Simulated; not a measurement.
# Ce3Sn5Pd4, PBE: a self-consistent calculation at fixed positions

Program: an electronic-structure code (development build), plane waves with its own PAW datasets. The system is an isolated atom, molecule or cluster in a periodic box.

## Input

Lengths are in Å, energies in eV and positions fractional. Keys for the starting density, mixing and convergence are left out.

```yaml
crystal:
  lattice:
    - [15.857797, 0.0, 0.0]
    - [0.0, 15.425483, 0.0]
    - [0.0, 0.0, 16.129148]
  atoms:
    - { symbol: Ce, position: [0.49295768, 0.48787307, 0.503427363] }
    - { symbol: Sn, position: [0.449365256, 0.370091459, 0.652305714] }
    - { symbol: Pd, position: [0.475375001, 0.459496282, 0.309871984] }
    - { symbol: Pd, position: [0.315174362, 0.567352001, 0.51602024] }
    - { symbol: Ce, position: [0.420750074, 0.6530675, 0.360946375] }
    - { symbol: Sn, position: [0.597112006, 0.566865846, 0.344904248] }
    - { symbol: Ce, position: [0.641051974, 0.32400743, 0.591511102] }
    - { symbol: Pd, position: [0.684825638, 0.437777397, 0.438470807] }
    - { symbol: Sn, position: [0.43562075, 0.67599257, 0.54977468] }
    - { symbol: Pd, position: [0.571941509, 0.479080599, 0.690128016] }
    - { symbol: Sn, position: [0.667994999, 0.529808744, 0.57220462] }
    - { symbol: Sn, position: [0.565419953, 0.32825289, 0.405504786] }
kpoints:
  mp_grid: { grid: [1, 1, 1], shift: [0.0, 0.0, 0.0] }
magnetization:
  spin_polarized: false
scf:
  occupations: { method: fermi_dirac }
  lower_state_search: "off"
hamiltonian:
  pseudopotentials: { kind: paw }
  xc: pbe
basis:
  ecutwfc: 420
```

## Result

- Free energy: -77730.8016 eV per cell, -6477.5668 eV per atom (its zero depends on the PAW datasets)
- Energy extrapolated to zero smearing: -77730.1106 eV per cell
- Valence electrons: 178
- k-points at the start of the run: 1
- Spin: not polarised

Electrons near each atom are the smooth valence density's integral over a sphere (radii in Å: Ce 1.40, Sn 1.40, Pd 1.40). The spheres may overlap, only waves up to 11 Å⁻¹ are summed, and the values aren't ionic charges.

| Atom | Electrons |
|---|---|
| Ce 1 | 9.38 |
| Sn 2 | 12.18 |
| Pd 3 | 17.15 |
| Pd 4 | 17.12 |
| Ce 5 | 9.32 |
| Sn 6 | 12.22 |
| Ce 7 | 9.33 |
| Pd 8 | 17.26 |
| Sn 9 | 12.21 |
| Pd 10 | 17.22 |
| Sn 11 | 12.29 |
| Sn 12 | 12.21 |

Long-wave Fourier components of the smooth valence density, as its integral over the cell times exp(-iG·r), in electrons:

| h k l | d, Å | Re | Im |
|---|---|---|---|
| 0 0 1 | 16.129 | -128 | -4.74 |
| 1 0 0 | 15.858 | -132 | 23.4 |
| 0 1 0 | 15.425 | -138 | -9.62 |
| 1 0 1 | 11.308 | 88.9 | -10.1 |
| 1 0 -1 | 11.308 | 90.8 | -21.2 |
| 0 1 1 | 11.148 | 105 | 7.86 |
| 0 1 -1 | 11.148 | 89.6 | -1.20 |
| 1 1 0 | 11.057 | 127 | -12.4 |
| 1 -1 0 | 11.057 | 75.5 | -30.0 |
| 1 1 1 | 9.120 | -95.1 | 4.66 |
| 1 1 -1 | 9.120 | -84.2 | 17.0 |
| 1 -1 1 | 9.120 | -34.4 | 13.3 |
| 1 -1 -1 | 9.120 | -50.8 | 20.5 |
| 0 0 2 | 8.065 | 30.9 | 2.92 |

This state isn't known to be the ground state.
